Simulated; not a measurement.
# Ir2S4, r2SCAN: a self-consistent calculation at fixed positions

Program: an electronic-structure code (development build), plane waves with its own PAW datasets. The cell is a known structure type with other elements put in, then strained and with its atoms displaced. It was generated, and needn't be a real material.

## Input

Lengths are in Å, energies in eV and positions fractional. Keys for the starting density, mixing and convergence are left out.

```yaml
crystal:
  lattice:
    - [5.604395, -0.029224, 0.105402]
    - [-0.029224, 5.445884, 0.02249]
    - [0.071366, 0.015228, 3.628503]
  atoms:
    - { symbol: Ir, position: [0.988191, 0.963234, 0.013916] }
    - { symbol: Ir, position: [0.498389, 0.489832, 0.538526] }
    - { symbol: S, position: [0.317038, 0.3277, 0.050704] }
    - { symbol: S, position: [0.209433, 0.784127, 0.502459] }
    - { symbol: S, position: [0.695449, 0.680551, 0.983759] }
    - { symbol: S, position: [0.830797, 0.198828, 0.513227] }
kpoints:
  mp_grid: { grid: [3, 4, 5], shift: [0.5, 0.5, 0.0] }
magnetization:
  spin_polarized: false
scf:
  occupations: { method: fermi_dirac }
  lower_state_search: "off"
hamiltonian:
  pseudopotentials: { kind: paw }
  xc: r2scan
basis:
  ecutwfc: 500
```

## Result

- Free energy: -27521.7168 eV per cell, -4586.9528 eV per atom (its zero depends on the PAW datasets)
- Energy extrapolated to zero smearing: -27521.6406 eV per cell
- Valence electrons: 58
- k-points at the start of the run: 30
- Spin: not polarised

Electrons near each atom are the smooth valence density's integral over a sphere (radii in Å: Ir 1.40, S 1.32). The spheres may overlap, only waves up to 11 Å⁻¹ are summed, and the values aren't ionic charges.

| Atom | Electrons |
|---|---|
| Ir 1 | 16.07 |
| Ir 2 | 16.39 |
| S 3 | 5.55 |
| S 4 | 5.49 |
| S 5 | 5.62 |
| S 6 | 5.41 |

Long-wave Fourier components of the smooth valence density, as its integral over the cell times exp(-iG·r), in electrons:

| h k l | d, Å | Re | Im |
|---|---|---|---|
| 1 0 0 | 5.601 | -0.05 | 0.60 |
| 0 1 0 | 5.446 | -2.00 | 2.56 |
| 1 -1 0 | 3.926 | 25.6 | -1.59 |
| 1 1 0 | 3.883 | 25.8 | 4.35 |
| 0 0 1 | 3.626 | 0.08 | 1.39 |
| 1 0 1 | 3.099 | 15.0 | -1.64 |
| 0 1 1 | 3.030 | 15.3 | 0.09 |
| 0 1 -1 | 3.006 | 16.0 | 5.83 |
| 1 0 -1 | 2.992 | 16.6 | 4.14 |
| 2 0 0 | 2.800 | 12.1 | 2.69 |
| 0 2 0 | 2.723 | 10.8 | 4.93 |
| 1 1 1 | 2.695 | -6.16 | 4.36 |
| 1 -1 1 | 2.692 | 7.33 | -0.78 |
| 1 -1 -1 | 2.637 | 7.13 | -2.30 |

This state isn't known to be the ground state.
